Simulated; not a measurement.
# Ga3Mg3Ce3, PBE: a self-consistent calculation at fixed positions

Program: an electronic-structure code (development build), plane waves with its own PAW datasets. The cell matches entry 4002634 of the Crystallography Open Database, at 1.025 times its volume per atom.

## Input

Lengths are in Å, energies in eV and positions fractional. Keys for the starting density, mixing and convergence are left out.

```yaml
crystal:
  lattice:
    - [3.794889, 6.572937, 0.0]
    - [-3.794889, 6.572937, 0.0]
    - [0.0, 0.0, 4.585931]
  atoms:
    - { symbol: Ga, position: [0.0, 0.0, 0.0] }
    - { symbol: Ga, position: [0.3333, 0.3334, 0.5] }
    - { symbol: Ga, position: [0.6667, 0.6666, 0.5] }
    - { symbol: Mg, position: [0.7572, 0.2428, 0.5] }
    - { symbol: Mg, position: [0.2428, 0.0, 0.5] }
    - { symbol: Mg, position: [0.0, 0.7572, 0.5] }
    - { symbol: Ce, position: [0.4224, 0.5776, 0.0], spin: 1.0 }
    - { symbol: Ce, position: [0.5776, 0.0, 0.0], spin: 1.0 }
    - { symbol: Ce, position: [0.0, 0.4224, 0.0], spin: 1.0 }
kpoints:
  mp_grid: { grid: [3, 3, 4], shift: [0.0, 0.0, 0.5] }
magnetization:
  spin_polarized: true
scf:
  occupations: { method: fermi_dirac }
hamiltonian:
  pseudopotentials: { kind: paw }
  xc: pbe
basis:
  ecutwfc: 420
```

## Result

- Free energy: -36850.8675 eV per cell, -4094.5408 eV per atom (its zero depends on the PAW datasets)
- Energy extrapolated to zero smearing: -36850.5237 eV per cell
- Valence electrons: 105
- k-points at the start of the run: 8
- Spin: collinear
- Total spin moment of the cell: about 2.9 μB

Electrons near each atom are the smooth valence density's integral over a sphere (radii in Å: Ga 1.40, Mg 1.40, Ce 1.40). The spheres may overlap, only waves up to 11 Å⁻¹ are summed, and the values aren't ionic charges. The spin moments are the program's own, from other spheres that don't overlap.

| Atom | Electrons | Spin moment, μB |
|---|---|---|
| Ga 1 | 12.00 | -0.02 |
| Ga 2 | 12.05 | -0.02 |
| Ga 3 | 12.05 | -0.02 |
| Mg 4 | 8.93 | 0.01 |
| Mg 5 | 8.93 | 0.01 |
| Mg 6 | 8.93 | 0.01 |
| Ce 7 | 9.31 | 0.87 |
| Ce 8 | 9.31 | 0.87 |
| Ce 9 | 9.31 | 0.87 |

Long-wave Fourier components of the smooth valence density, as its integral over the cell times exp(-iG·r), in electrons:

| h k l | d, Å | Re | Im |
|---|---|---|---|
| 0 1 0 | 6.573 | 2.50 | 0.00 |
| 1 0 0 | 6.573 | 2.51 | 0.00 |
| 1 1 0 | 6.573 | 2.51 | 0.00 |
| 0 0 1 | 4.586 | -13.1 | 0.00 |
| 1 2 0 | 3.795 | 16.1 | -3.71 |
| 1 -1 0 | 3.795 | 16.1 | -3.71 |
| 2 1 0 | 3.795 | 16.1 | 3.71 |
| 0 1 1 | 3.761 | 7.10 | 0.00 |
| 0 1 -1 | 3.761 | 7.10 | 0.00 |
| 1 0 1 | 3.761 | 7.08 | 0.00 |
| 1 0 -1 | 3.761 | 7.08 | 0.00 |
| 1 1 1 | 3.761 | 7.08 | 0.00 |
| 1 1 -1 | 3.761 | 7.08 | 0.00 |
| 0 2 0 | 3.287 | 3.73 | 0.00 |

This state isn't known to be the ground state. An open f shell has many self-consistent states, and a run often ends in a higher one.
